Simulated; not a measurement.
# Lu2Cu4Se8K2, a composed functional: a self-consistent calculation at fixed positions

Program: an electronic-structure code (development build), plane waves with its own PAW datasets. The cell is a known structure type with other elements put in, at an estimated volume. It was generated, and needn't be a real material.

## Input

Lengths are in Å, energies in eV and positions fractional. Keys for the starting density, mixing and convergence are left out.

```yaml
crystal:
  lattice:
    - [-7.66343, 0.0, 0.0]
    - [0.0, 0.0, 5.676652]
    - [0.0, 9.41815, 2.838326]
  atoms:
    - { symbol: Lu, position: [0.75, 0.38882, 0.22198] }
    - { symbol: Lu, position: [0.25, 0.6108, 0.77802] }
    - { symbol: Cu, position: [0.0, 0.47897, 0.0] }
    - { symbol: Cu, position: [0.5, 0.47897, 0.0] }
    - { symbol: Se, position: [0.75, 0.74251, 0.00736] }
    - { symbol: Se, position: [0.25, 0.74987, 0.99264] }
    - { symbol: K, position: [0.75, 0.92936, 0.63428] }
    - { symbol: K, position: [0.25, 0.56364, 0.36572] }
    - { symbol: Se, position: [0.75, 0.53668, 0.42704] }
    - { symbol: Se, position: [0.25, 0.96372, 0.57296] }
    - { symbol: Cu, position: [0.75, 0.89225, 0.2155] }
    - { symbol: Cu, position: [0.25, 0.10775, 0.7845] }
    - { symbol: Se, position: [0.00761, 0.14145, 0.21846] }
    - { symbol: Se, position: [0.99239, 0.35991, 0.78154] }
    - { symbol: Se, position: [0.49239, 0.14145, 0.21846] }
    - { symbol: Se, position: [0.50761, 0.35991, 0.78154] }
kpoints:
  mp_grid: { grid: [3, 4, 2], shift: [0.5, 0.5, 0.0] }
magnetization:
  spin_polarized: false
scf:
  occupations: { method: fermi_dirac }
  lower_state_search: "off"
hamiltonian:
  pseudopotentials: { kind: paw }
  xc: { exchange: { slater: 0.71, b88: 0.29 }, correlation: pbe }
basis:
  ecutwfc: 420
```

## Result

- Free energy: -101322.8049 eV per cell, -6332.6753 eV per atom (its zero depends on the PAW datasets)
- Energy extrapolated to zero smearing: -101322.5757 eV per cell
- Valence electrons: 272
- k-points at the start of the run: 8
- Spin: not polarised

Electrons near each atom are the smooth valence density's integral over a sphere (radii in Å: Lu 1.40, Cu 1.40, Se 1.40, K 1.40). The spheres may overlap, only waves up to 11 Å⁻¹ are summed, and the values aren't ionic charges.

| Atom | Electrons |
|---|---|
| Lu 1 | 23.56 |
| Lu 2 | 23.56 |
| Cu 3 | 18.64 |
| Cu 4 | 18.64 |
| Se 5 | 15.11 |
| Se 6 | 15.11 |
| K 7 | 7.80 |
| K 8 | 7.80 |
| Se 9 | 15.07 |
| Se 10 | 15.07 |
| Cu 11 | 18.64 |
| Cu 12 | 18.64 |
| Se 13 | 15.07 |
| Se 14 | 15.07 |
| Se 15 | 15.07 |
| Se 16 | 15.07 |

Long-wave Fourier components of the smooth valence density, as its integral over the cell times exp(-iG·r), in electrons:

| h k l | d, Å | Re | Im |
|---|---|---|---|
| 0 0 1 | 9.418 | 57.2 | 0.00 |
| 1 0 1 | 5.944 | 78.5 | 0.00 |
| 1 0 -1 | 5.944 | -78.5 | 0.00 |
| 0 1 0 | 5.435 | -41.7 | -7.81 |
| 0 1 1 | 5.435 | -41.7 | -7.81 |
| 0 0 2 | 4.709 | -44.3 | 0.00 |
| 1 1 0 | 4.433 | 5.44 | -16.1 |
| 1 1 1 | 4.433 | -5.44 | 16.1 |
| 1 -1 0 | 4.433 | -5.44 | -16.1 |
| 1 -1 -1 | 4.433 | 5.44 | 16.1 |
| 0 1 2 | 4.211 | -27.0 | 17.1 |
| 0 1 -1 | 4.211 | -27.0 | 17.1 |
| 1 0 2 | 4.012 | 20.7 | 0.00 |
| 1 0 -2 | 4.012 | -20.7 | 0.00 |

This state isn't known to be the ground state.
